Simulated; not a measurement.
# LuSi2Co2, PBE: a self-consistent calculation at fixed positions

Program: an electronic-structure code (development build), plane waves with its own PAW datasets. The cell is a known structure type with other elements put in, at an estimated volume. It was generated, and needn't be a real material.

## Input

Lengths are in Å, energies in eV and positions fractional. Keys for the starting density, mixing and convergence are left out.

```yaml
crystal:
  lattice:
    - [0.0, 3.988834, 0.0]
    - [3.988834, 0.0, 0.0]
    - [1.994417, 1.994417, -4.664785]
  atoms:
    - { symbol: Lu, position: [0.0, 0.0, 0.0] }
    - { symbol: Si, position: [0.3726, 0.3726, 0.2548] }
    - { symbol: Si, position: [0.6274, 0.6274, 0.7452] }
    - { symbol: Co, position: [0.75, 0.25, 0.5] }
    - { symbol: Co, position: [0.25, 0.75, 0.5] }
kpoints:
  mp_grid: { grid: [5, 5, 4], shift: [0.5, 0.5, 0.5] }
magnetization:
  spin_polarized: false
scf:
  occupations: { method: fermi_dirac }
  lower_state_search: "off"
hamiltonian:
  pseudopotentials: { kind: paw }
  xc: pbe
basis:
  ecutwfc: 420
```

## Result

- Free energy: -26260.2725 eV per cell, -5252.0545 eV per atom (its zero depends on the PAW datasets)
- Energy extrapolated to zero smearing: -26260.2132 eV per cell
- Valence electrons: 67
- k-points at the start of the run: 30
- Spin: not polarised

Electrons near each atom are the smooth valence density's integral over a sphere (radii in Å: Lu 1.40, Si 1.40, Co 1.39). The spheres may overlap, only waves up to 11 Å⁻¹ are summed, and the values aren't ionic charges.

| Atom | Electrons |
|---|---|
| Lu 1 | 22.88 |
| Si 2 | 3.83 |
| Si 3 | 3.83 |
| Co 4 | 17.04 |
| Co 5 | 17.04 |

Long-wave Fourier components of the smooth valence density, as its integral over the cell times exp(-iG·r), in electrons:

| h k l | d, Å | Re | Im |
|---|---|---|---|
| 0 0 1 | 4.665 | -9.05 | 0.00 |
| 0 1 0 | 3.668 | 16.6 | 0.00 |
| 0 1 1 | 3.668 | 16.6 | 0.00 |
| 1 0 0 | 3.668 | 16.6 | 0.00 |
| 1 0 1 | 3.668 | 16.6 | 0.00 |
| 1 1 1 | 2.821 | -6.15 | 0.00 |
| 1 -1 0 | 2.821 | -6.15 | 0.00 |
| 0 1 2 | 2.453 | 15.7 | 0.00 |
| 0 1 -1 | 2.453 | 15.7 | 0.00 |
| 1 0 2 | 2.453 | 15.7 | 0.00 |
| 1 0 -1 | 2.453 | 15.7 | 0.00 |
| 1 1 0 | 2.414 | 36.9 | 0.00 |
| 1 1 2 | 2.414 | 36.9 | 0.00 |
| 1 -1 1 | 2.414 | 36.9 | 0.00 |

This state isn't known to be the ground state.
